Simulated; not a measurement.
# S8Tm4Cu2K2, r2SCAN: a self-consistent calculation at fixed positions

Program: an electronic-structure code (development build), plane waves with its own PAW datasets. The cell is a known structure type with other elements put in, at an estimated volume. It was generated, and needn't be a real material.

## Input

Lengths are in Å, energies in eV and positions fractional. Keys for the starting density, mixing and convergence are left out.

```yaml
crystal:
  lattice:
    - [3.936894, 0.0, 0.0]
    - [1.968447, -6.660065, 0.0]
    - [0.0, 0.0, -13.534506]
  atoms:
    - { symbol: S, position: [0.26364, 0.47272, 0.38732] }
    - { symbol: S, position: [0.73636, 0.52728, 0.88732] }
    - { symbol: S, position: [0.73636, 0.52728, 0.61268] }
    - { symbol: S, position: [0.26364, 0.47272, 0.11268] }
    - { symbol: Tm, position: [0.3658, 0.2684, 0.93746], spin: 2.0 }
    - { symbol: Tm, position: [0.6342, 0.7316, 0.43746], spin: -2.0 }
    - { symbol: Tm, position: [0.6342, 0.7316, 0.06254], spin: -2.0 }
    - { symbol: Tm, position: [0.3658, 0.2684, 0.56254], spin: 2.0 }
    - { symbol: S, position: [0.43168, 0.13664, 0.75] }
    - { symbol: S, position: [0.56832, 0.86336, 0.25] }
    - { symbol: S, position: [0.0, 0.0, 0.0] }
    - { symbol: S, position: [0.0, 0.0, 0.5] }
    - { symbol: Cu, position: [0.83785, 0.3243, 0.75], spin: -1.0 }
    - { symbol: Cu, position: [0.16215, 0.6757, 0.25], spin: 1.0 }
    - { symbol: K, position: [0.10861, 0.78278, 0.75] }
    - { symbol: K, position: [0.89139, 0.21722, 0.25] }
kpoints:
  mp_grid: { grid: [5, 3, 2], shift: [0.0, 0.0, 0.0] }
magnetization:
  spin_polarized: true
scf:
  occupations: { method: cold, width: 0.0998 }
hamiltonian:
  pseudopotentials: { kind: paw }
  xc: r2scan
basis:
  ecutwfc: 500
```

## Result

- Free energy: -75314.8925 eV per cell, -4707.1808 eV per atom (its zero depends on the PAW datasets)
- Energy extrapolated to zero smearing: -75314.8964 eV per cell
- Valence electrons: 196
- k-points at the start of the run: 16
- Spin: collinear
- Total spin moment of the cell: about 0.0 μB

Electrons near each atom are the smooth valence density's integral over a sphere (radii in Å: S 1.32, Tm 1.40, Cu 1.40, K 1.40). The spheres may overlap, only waves up to 11 Å⁻¹ are summed, and the values aren't ionic charges. The spin moments are the program's own, from other spheres that don't overlap.

| Atom | Electrons | Spin moment, μB |
|---|---|---|
| S 1 | 5.48 | -0.01 |
| S 2 | 5.48 | 0.01 |
| S 3 | 5.48 | 0.01 |
| S 4 | 5.48 | -0.01 |
| Tm 5 | 20.72 | 1.80 |
| Tm 6 | 20.72 | -1.80 |
| Tm 7 | 20.72 | -1.80 |
| Tm 8 | 20.72 | 1.80 |
| S 9 | 5.50 | 0.03 |
| S 10 | 5.50 | -0.03 |
| S 11 | 5.38 | 0.00 |
| S 12 | 5.38 | 0.00 |
| Cu 13 | 18.79 | 0.06 |
| Cu 14 | 18.79 | -0.06 |
| K 15 | 7.85 | 0.00 |
| K 16 | 7.85 | 0.00 |

Long-wave Fourier components of the smooth valence density, as its integral over the cell times exp(-iG·r), in electrons:

| h k l | d, Å | Re | Im |
|---|---|---|---|
| 0 0 2 | 6.767 | 10.7 | 0.00 |
| 0 1 0 | 6.660 | -25.7 | 0.00 |
| 0 1 1 | 5.976 | 52.9 | 0.00 |
| 0 1 -1 | 5.976 | -52.9 | 0.00 |
| 0 1 2 | 4.747 | 6.48 | 0.00 |
| 0 1 -2 | 4.747 | 6.48 | 0.00 |
| 1 0 0 | 3.775 | -21.0 | 0.00 |
| 1 1 0 | 3.775 | -21.0 | 0.00 |
| 0 1 3 | 3.735 | 39.8 | 0.00 |
| 0 1 -3 | 3.735 | -39.8 | 0.00 |
| 1 0 1 | 3.637 | -5.77 | 0.00 |
| 1 0 -1 | 3.637 | 5.77 | 0.00 |
| 1 1 1 | 3.637 | 5.77 | 0.00 |
| 1 1 -1 | 3.637 | -5.77 | 0.00 |

This state isn't known to be the ground state. An open f shell has many self-consistent states, and a run often ends in a higher one.
